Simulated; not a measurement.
# ZrBrNH3, PBE: a self-consistent calculation at fixed positions

Program: an electronic-structure code (development build), plane waves with its own PAW datasets. The system is an isolated atom, molecule or cluster in a periodic box.

## Input

Lengths are in Å, energies in eV and positions fractional. Keys for the starting density, mixing and convergence are left out.

```yaml
crystal:
  lattice:
    - [13.78034, 0.0, 0.0]
    - [0.0, 13.78034, 0.0]
    - [0.0, 0.0, 13.78034]
  atoms:
    - { symbol: Zr, position: [0.5, 0.5, 0.5], spin: 0.3333 }
    - { symbol: Br, position: [0.661694051, 0.5, 0.612172098], spin: 0.3333 }
    - { symbol: "N", position: [0.351154722, 0.5, 0.603258512], spin: 0.3333 }
    - { symbol: H, position: [0.368622399, 0.5, 0.675186373] }
    - { symbol: H, position: [0.309579757, 0.559804009, 0.590077473] }
    - { symbol: H, position: [0.309579757, 0.440195991, 0.590077473] }
kpoints:
  mp_grid: { grid: [1, 1, 1], shift: [0.0, 0.0, 0.0] }
magnetization:
  spin_polarized: true
scf:
  occupations: { method: fermi_dirac }
hamiltonian:
  pseudopotentials: { kind: paw }
  xc: pbe
basis:
  ecutwfc: 420
```

## Result

- Free energy: -7397.4895 eV per cell, -1232.9149 eV per atom (its zero depends on the PAW datasets)
- Energy extrapolated to zero smearing: -7397.4139 eV per cell
- Valence electrons: 27
- k-points at the start of the run: 1
- Spin: collinear
- Total spin moment of the cell: about 3.0 μB

Electrons near each atom are the smooth valence density's integral over a sphere (radii in Å: Zr 1.40, Br 1.40, N 1.02, H 0.66). The spheres may overlap, only waves up to 11 Å⁻¹ are summed, and the values aren't ionic charges. The spin moments are the program's own, from other spheres that don't overlap.

| Atom | Electrons | Spin moment, μB |
|---|---|---|
| Zr 1 | 9.91 | 1.18 |
| Br 2 | 6.04 | -0.01 |
| N 3 | 5.46 | 0.00 |
| H 4 | 0.94 | 0.00 |
| H 5 | 0.95 | 0.00 |
| H 6 | 0.95 | 0.00 |

Long-wave Fourier components of the smooth valence density, as its integral over the cell times exp(-iG·r), in electrons:

| h k l | d, Å | Re | Im |
|---|---|---|---|
| 0 0 1 | 13.780 | -22.6 | 9.22 |
| 0 1 0 | 13.780 | -25.8 | 0.00 |
| 1 0 0 | 13.780 | -19.4 | -0.27 |
| 0 1 1 | 9.744 | 21.6 | -8.87 |
| 0 1 -1 | 9.744 | 21.6 | 8.87 |
| 1 0 1 | 9.744 | 16.9 | -4.47 |
| 1 0 -1 | 9.744 | 16.7 | 5.27 |
| 1 1 0 | 9.744 | 18.6 | 0.32 |
| 1 -1 0 | 9.744 | 18.6 | 0.32 |
| 1 1 1 | 7.956 | -16.2 | 4.28 |
| 1 1 -1 | 7.956 | -16.0 | -5.12 |
| 1 -1 1 | 7.956 | -16.2 | 4.28 |
| 1 -1 -1 | 7.956 | -16.0 | -5.12 |
| 0 0 2 | 6.890 | 12.6 | -12.8 |

This state isn't known to be the ground state.
